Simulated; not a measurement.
# Pd4B4, r2SCAN: a self-consistent calculation at fixed positions

Program: an electronic-structure code (development build), plane waves with its own PAW datasets. The cell is a known structure type with other elements put in, then strained and with its atoms displaced. It was generated, and needn't be a real material.

## Input

Lengths are in Å, energies in eV and positions fractional. Keys for the starting density, mixing and convergence are left out.

```yaml
crystal:
  lattice:
    - [5.320279, 0.08998, 0.016705]
    - [0.088152, 5.278224, 0.018376]
    - [0.008933, 0.010031, 2.864665]
  atoms:
    - { symbol: Pd, position: [0.195319, 0.073387, 0.201315] }
    - { symbol: Pd, position: [0.834163, 0.001585, 0.708429] }
    - { symbol: Pd, position: [0.689855, 0.49068, 0.837872] }
    - { symbol: Pd, position: [0.3377, 0.467626, 0.323313] }
    - { symbol: B, position: [0.565891, 0.201368, 0.25202] }
    - { symbol: B, position: [0.442208, 0.820289, 0.699325] }
    - { symbol: B, position: [0.109458, 0.313708, 0.734932] }
    - { symbol: B, position: [0.914523, 0.673706, 0.296048] }
kpoints:
  mp_grid: { grid: [4, 4, 6], shift: [0.5, 0.0, 0.0] }
magnetization:
  spin_polarized: false
scf:
  occupations: { method: fermi_dirac }
  lower_state_search: "off"
hamiltonian:
  pseudopotentials: { kind: paw }
  xc: r2scan
basis:
  ecutwfc: 500
```

## Result

- Free energy: -28561.2564 eV per cell, -3570.1570 eV per atom (its zero depends on the PAW datasets)
- Energy extrapolated to zero smearing: -28561.2046 eV per cell
- Valence electrons: 84
- k-points at the start of the run: 48
- Spin: not polarised

Electrons near each atom are the smooth valence density's integral over a sphere (radii in Å: Pd 1.40, B 1.15). The spheres may overlap, only waves up to 11 Å⁻¹ are summed, and the values aren't ionic charges.

| Atom | Electrons |
|---|---|
| Pd 1 | 18.47 |
| Pd 2 | 17.98 |
| Pd 3 | 18.27 |
| Pd 4 | 18.67 |
| B 5 | 3.41 |
| B 6 | 2.63 |
| B 7 | 3.60 |
| B 8 | 2.79 |

Long-wave Fourier components of the smooth valence density, as its integral over the cell times exp(-iG·r), in electrons:

| h k l | d, Å | Re | Im |
|---|---|---|---|
| 1 0 0 | 5.318 | -1.28 | -0.18 |
| 0 1 0 | 5.276 | -1.54 | -11.3 |
| 1 1 0 | 3.810 | 12.6 | -1.23 |
| 1 -1 0 | 3.684 | 27.8 | -0.77 |
| 0 0 1 | 2.865 | 0.50 | -0.36 |
| 2 0 0 | 2.659 | -23.4 | 4.38 |
| 0 2 0 | 2.638 | 33.5 | -3.04 |
| 1 0 1 | 2.528 | -30.7 | 6.88 |
| 0 1 1 | 2.525 | -6.26 | 0.41 |
| 1 0 -1 | 2.516 | 30.7 | 0.33 |
| 0 1 -1 | 2.510 | 4.76 | -2.59 |
| 2 1 0 | 2.407 | -3.70 | 5.86 |
| 1 2 0 | 2.395 | -4.66 | -0.99 |
| 2 -1 0 | 2.343 | 3.57 | -3.52 |

This state isn't known to be the ground state.
